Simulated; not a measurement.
# Cu4Bi4Cl8, r2SCAN: a self-consistent calculation at fixed positions

Program: an electronic-structure code (development build), plane waves with its own PAW datasets. The cell is a known structure type with other elements put in, at an estimated volume. It was generated, and needn't be a real material.

## Input

Lengths are in Å, energies in eV and positions fractional. Keys for the starting density, mixing and convergence are left out.

```yaml
crystal:
  lattice:
    - [6.453059, 0.0, 0.0]
    - [0.0, 4.114535, 0.0]
    - [0.0, 0.0, 15.304712]
  atoms:
    - { symbol: Cu, position: [0.7508, 0.75, 0.1721] }
    - { symbol: Cu, position: [0.7492, 0.25, 0.6721] }
    - { symbol: Cu, position: [0.2508, 0.75, 0.3279] }
    - { symbol: Cu, position: [0.2492, 0.25, 0.8279] }
    - { symbol: Bi, position: [0.2315, 0.25, 0.06294] }
    - { symbol: Bi, position: [0.2685, 0.75, 0.56294] }
    - { symbol: Bi, position: [0.7315, 0.25, 0.43706] }
    - { symbol: Bi, position: [0.7685, 0.75, 0.93706] }
    - { symbol: Cl, position: [0.6353, 0.25, 0.0976] }
    - { symbol: Cl, position: [0.8647, 0.75, 0.5976] }
    - { symbol: Cl, position: [0.1353, 0.25, 0.4024] }
    - { symbol: Cl, position: [0.3647, 0.75, 0.9024] }
    - { symbol: Cl, position: [0.1261, 0.75, 0.1774] }
    - { symbol: Cl, position: [0.3739, 0.25, 0.6774] }
    - { symbol: Cl, position: [0.6261, 0.75, 0.3226] }
    - { symbol: Cl, position: [0.8739, 0.25, 0.8226] }
kpoints:
  mp_grid: { grid: [3, 5, 2], shift: [0.0, 0.0, 0.5] }
magnetization:
  spin_polarized: false
scf:
  occupations: { method: cold, width: 0.1901 }
  lower_state_search: "off"
hamiltonian:
  pseudopotentials: { kind: paw }
  xc: r2scan
basis:
  ecutwfc: 500
```

## Result

- Free energy: -84838.1655 eV per cell, -5302.3853 eV per atom (its zero depends on the PAW datasets)
- Energy extrapolated to zero smearing: -84838.1499 eV per cell
- Valence electrons: 192
- k-points at the start of the run: 6
- Spin: not polarised

Electrons near each atom are the smooth valence density's integral over a sphere (radii in Å: Cu 1.40, Bi 1.40, Cl 1.28). The spheres may overlap, only waves up to 11 Å⁻¹ are summed, and the values aren't ionic charges.

| Atom | Electrons |
|---|---|
| Cu 1 | 18.26 |
| Cu 2 | 18.26 |
| Cu 3 | 18.26 |
| Cu 4 | 18.26 |
| Bi 5 | 12.65 |
| Bi 6 | 12.65 |
| Bi 7 | 12.65 |
| Bi 8 | 12.65 |
| Cl 9 | 6.25 |
| Cl 10 | 6.25 |
| Cl 11 | 6.25 |
| Cl 12 | 6.25 |
| Cl 13 | 6.26 |
| Cl 14 | 6.26 |
| Cl 15 | 6.26 |
| Cl 16 | 6.26 |

Long-wave Fourier components of the smooth valence density, as its integral over the cell times exp(-iG·r), in electrons:

| h k l | d, Å | Re | Im |
|---|---|---|---|
| 0 0 2 | 7.652 | -9.85 | 0.00 |
| 1 0 1 | 5.946 | 0.23 | 0.00 |
| 1 0 -1 | 5.946 | 0.23 | 0.00 |
| 1 0 2 | 4.933 | 27.4 | 0.00 |
| 1 0 -2 | 4.933 | -27.4 | 0.00 |
| 1 0 3 | 4.002 | -7.88 | 0.00 |
| 1 0 -3 | 4.002 | -7.88 | 0.00 |
| 0 1 1 | 3.973 | 47.6 | 0.00 |
| 0 1 -1 | 3.973 | -47.6 | 0.00 |
| 0 0 4 | 3.826 | -42.8 | 0.00 |
| 1 1 1 | 3.384 | -46.0 | 0.00 |
| 1 1 -1 | 3.384 | -46.0 | 0.00 |
| 1 -1 1 | 3.384 | 46.0 | 0.00 |
| 1 -1 -1 | 3.384 | 46.0 | 0.00 |

This state isn't known to be the ground state.
